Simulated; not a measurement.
# Pd2Ag2P4, a composed functional: a self-consistent calculation at fixed positions

Program: an electronic-structure code (development build), plane waves with its own PAW datasets. The cell is a known structure type with other elements put in, at an estimated volume. It was generated, and needn't be a real material.

## Input

Lengths are in Å, energies in eV and positions fractional. Keys for the starting density, mixing and convergence are left out.

```yaml
crystal:
  lattice:
    - [0.0, 5.589858, 0.0]
    - [5.589858, 0.0, 0.0]
    - [2.794929, 2.794929, -5.507955]
  atoms:
    - { symbol: Pd, position: [0.5, 0.5, 0.0] }
    - { symbol: Pd, position: [0.25, 0.75, 0.5] }
    - { symbol: Ag, position: [0.0, 0.0, 0.0] }
    - { symbol: Ag, position: [0.75, 0.25, 0.5] }
    - { symbol: P, position: [0.375, 0.389, 0.75] }
    - { symbol: P, position: [0.611, 0.125, 0.25] }
    - { symbol: P, position: [0.875, 0.861, 0.75] }
    - { symbol: P, position: [0.139, 0.625, 0.25] }
kpoints:
  mp_grid: { grid: [4, 4, 3], shift: [0.0, 0.0, 0.0] }
magnetization:
  spin_polarized: false
scf:
  occupations: { method: gaussian, width: 0.0124 }
  lower_state_search: "off"
hamiltonian:
  pseudopotentials: { kind: paw }
  xc: { exchange: r2scan, correlation: pbesol }
basis:
  ecutwfc: 500
```

## Result

- Free energy: -32256.8847 eV per cell, -4032.1106 eV per atom (its zero depends on the PAW datasets)
- Energy extrapolated to zero smearing: -32256.8844 eV per cell
- Valence electrons: 94
- k-points at the start of the run: 17
- Spin: not polarised

Electrons near each atom are the smooth valence density's integral over a sphere (radii in Å: Pd 1.40, Ag 1.40, P 1.39). The spheres may overlap, only waves up to 11 Å⁻¹ are summed, and the values aren't ionic charges.

| Atom | Electrons |
|---|---|
| Pd 1 | 17.43 |
| Pd 2 | 17.43 |
| Ag 3 | 18.22 |
| Ag 4 | 18.22 |
| P 5 | 4.57 |
| P 6 | 4.57 |
| P 7 | 4.57 |
| P 8 | 4.57 |

Long-wave Fourier components of the smooth valence density, as its integral over the cell times exp(-iG·r), in electrons:

| h k l | d, Å | Re | Im |
|---|---|---|---|
| 0 1 0 | 4.985 | 0.56 | -0.57 |
| 0 1 1 | 4.985 | 0.57 | 0.57 |
| 1 0 0 | 4.985 | 0.57 | 0.56 |
| 1 0 1 | 4.985 | 0.57 | -0.57 |
| 1 1 0 | 3.211 | 50.7 | 7.83 |
| 1 1 2 | 3.211 | 50.7 | -7.85 |
| 1 -1 1 | 3.211 | 50.7 | 7.85 |
| 1 -1 -1 | 3.211 | 50.7 | -7.85 |
| 0 1 2 | 3.069 | 1.27 | -1.26 |
| 0 1 -1 | 3.069 | 1.26 | 1.26 |
| 1 0 2 | 3.069 | 1.26 | 1.27 |
| 1 0 -1 | 3.069 | 1.26 | -1.26 |
| 0 2 1 | 2.795 | 40.0 | -0.01 |
| 2 0 1 | 2.795 | 40.0 | -0.01 |

This state isn't known to be the ground state.
